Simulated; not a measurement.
# V2Ni4, r2SCAN: a self-consistent calculation at fixed positions

Program: an electronic-structure code (development build), plane waves with its own PAW datasets. The cell is a slab in vacuum. It was generated, and needn't be a real material.

## Input

Lengths are in Å, energies in eV and positions fractional. Keys for the starting density, mixing and convergence are left out.

```yaml
crystal:
  lattice:
    - [4.384104, 0.0, 0.0]
    - [-0.675104, 4.415427, 0.0]
    - [0.0, 0.0, 19.82032268]
  atoms:
    - { symbol: V, position: [0.265507, 0.166689, 0.47867071] }
    - { symbol: V, position: [0.730941, 0.38448, 0.57114724] }
    - { symbol: Ni, position: [0.395882, 0.773578, 0.42885276] }
    - { symbol: Ni, position: [0.808856, 0.905269, 0.53748153] }
    - { symbol: Ni, position: [0.886161, 0.465111, 0.45211102] }
    - { symbol: Ni, position: [0.227559, 0.643892, 0.5536422] }
kpoints:
  mp_grid: { grid: [4, 4, 1], shift: [0.0, 0.0, 0.0] }
magnetization:
  spin_polarized: false
scf:
  occupations: { method: fermi_dirac }
  lower_state_search: "off"
hamiltonian:
  pseudopotentials: { kind: paw }
  xc: r2scan
efield:
  axis: 3
  dipole_correction: true
basis:
  ecutwfc: 500
```

## Result

- Free energy: -29208.1932 eV per cell, -4868.0322 eV per atom (its zero depends on the PAW datasets)
- Energy extrapolated to zero smearing: -29208.0596 eV per cell
- Valence electrons: 98
- k-points at the start of the run: 10
- Spin: not polarised

Electrons near each atom are the smooth valence density's integral over a sphere (radii in Å: V 1.40, Ni 1.38). The spheres may overlap, only waves up to 11 Å⁻¹ are summed, and the values aren't ionic charges.

| Atom | Electrons |
|---|---|
| V 1 | 12.15 |
| V 2 | 12.08 |
| Ni 3 | 17.46 |
| Ni 4 | 17.75 |
| Ni 5 | 17.54 |
| Ni 6 | 17.67 |

Long-wave Fourier components of the smooth valence density, as the integral over the cell of the density times exp(-iG·r), in electrons:

| h k l | d, Å | Re | Im |
|---|---|---|---|
| 0 0 1 | 19.820 | -91.7 | 0.88 |
| 0 0 2 | 9.910 | 74.3 | -1.70 |
| 0 0 3 | 6.607 | -49.6 | 2.44 |
| 0 0 4 | 4.955 | 22.5 | -3.14 |
| 0 1 0 | 4.415 | -12.1 | 17.5 |
| 1 0 0 | 4.334 | 5.19 | -0.33 |
| 0 1 1 | 4.310 | 11.9 | -16.4 |
| 0 1 -1 | 4.310 | 9.56 | -15.3 |
| 1 0 1 | 4.234 | -10.6 | 3.72 |
| 1 0 -1 | 4.234 | -0.75 | -3.25 |
| 0 1 2 | 4.033 | -8.08 | 11.8 |
| 0 1 -2 | 4.033 | -5.70 | 10.8 |
| 1 0 2 | 3.971 | 15.4 | -6.05 |
| 1 0 -2 | 3.971 | -1.78 | 6.11 |

This state isn't known to be the ground state. Spin polarisation was switched off, and a magnetic state may lie much lower.
